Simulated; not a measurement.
# Zn4Th, r2SCAN: a self-consistent calculation at fixed positions

Program: an electronic-structure code (development build), plane waves with its own PAW datasets. The cell matches entry 1539781 of the Crystallography Open Database, at 1.004 times its volume per atom.

## Input

Lengths are in Å, energies in eV and positions fractional. Keys for the starting density, mixing and convergence are left out.

```yaml
crystal:
  lattice:
    - [-2.13960797, 2.13960797, 5.18703463]
    - [2.13960797, -2.13960797, 5.18703463]
    - [2.13960797, 2.13960797, -5.18703463]
  atoms:
    - { symbol: Zn, position: [0.75, 0.25, 0.5] }
    - { symbol: Zn, position: [0.25, 0.75, 0.5] }
    - { symbol: Zn, position: [0.38, 0.38, 0.0] }
    - { symbol: Zn, position: [0.62, 0.62, 0.0] }
    - { symbol: Th, position: [0.0, 0.0, 0.0] }
kpoints:
  mp_grid: { grid: [5, 5, 6], shift: [0.5, 0.5, 0.0] }
magnetization:
  spin_polarized: false
scf:
  occupations: { method: gaussian, width: 0.0135 }
  lower_state_search: "off"
hamiltonian:
  pseudopotentials: { kind: paw }
  xc: r2scan
basis:
  ecutwfc: 500
```

## Result

- Free energy: -26548.8691 eV per cell, -5309.7738 eV per atom (its zero depends on the PAW datasets)
- Energy extrapolated to zero smearing: -26548.8691 eV per cell
- Valence electrons: 60
- k-points at the start of the run: 48
- Spin: not polarised

Electrons near each atom are the smooth valence density's integral over a sphere (radii in Å: Zn 1.40, Th 1.40). The spheres may overlap, only waves up to 11 Å⁻¹ are summed, and the values aren't ionic charges.

| Atom | Electrons |
|---|---|
| Zn 1 | 11.40 |
| Zn 2 | 11.40 |
| Zn 3 | 11.54 |
| Zn 4 | 11.54 |
| Th 5 | 8.35 |

Long-wave Fourier components of the smooth valence density, as its integral over the cell times exp(-iG·r), in electrons:

| h k l | d, Å | Re | Im |
|---|---|---|---|
| 1 1 -1 | 5.187 | -11.8 | 0.00 |
| 0 1 0 | 3.956 | -8.21 | 0.00 |
| 0 1 -1 | 3.956 | -8.21 | 0.00 |
| 1 0 0 | 3.956 | -8.21 | 0.00 |
| 1 0 -1 | 3.956 | -8.21 | 0.00 |
| 0 0 1 | 3.026 | 3.64 | 0.00 |
| 1 -1 0 | 3.026 | 3.64 | 0.00 |
| 1 2 -2 | 2.690 | 13.0 | 0.00 |
| 1 2 -1 | 2.690 | 13.0 | 0.00 |
| 2 1 -1 | 2.690 | 13.0 | 0.00 |
| 2 1 -2 | 2.690 | 13.0 | 0.00 |
| 0 2 -1 | 2.614 | 19.2 | 0.00 |
| 1 1 0 | 2.614 | 19.2 | 0.00 |
| 1 1 -2 | 2.614 | 19.2 | 0.00 |

This state isn't known to be the ground state.
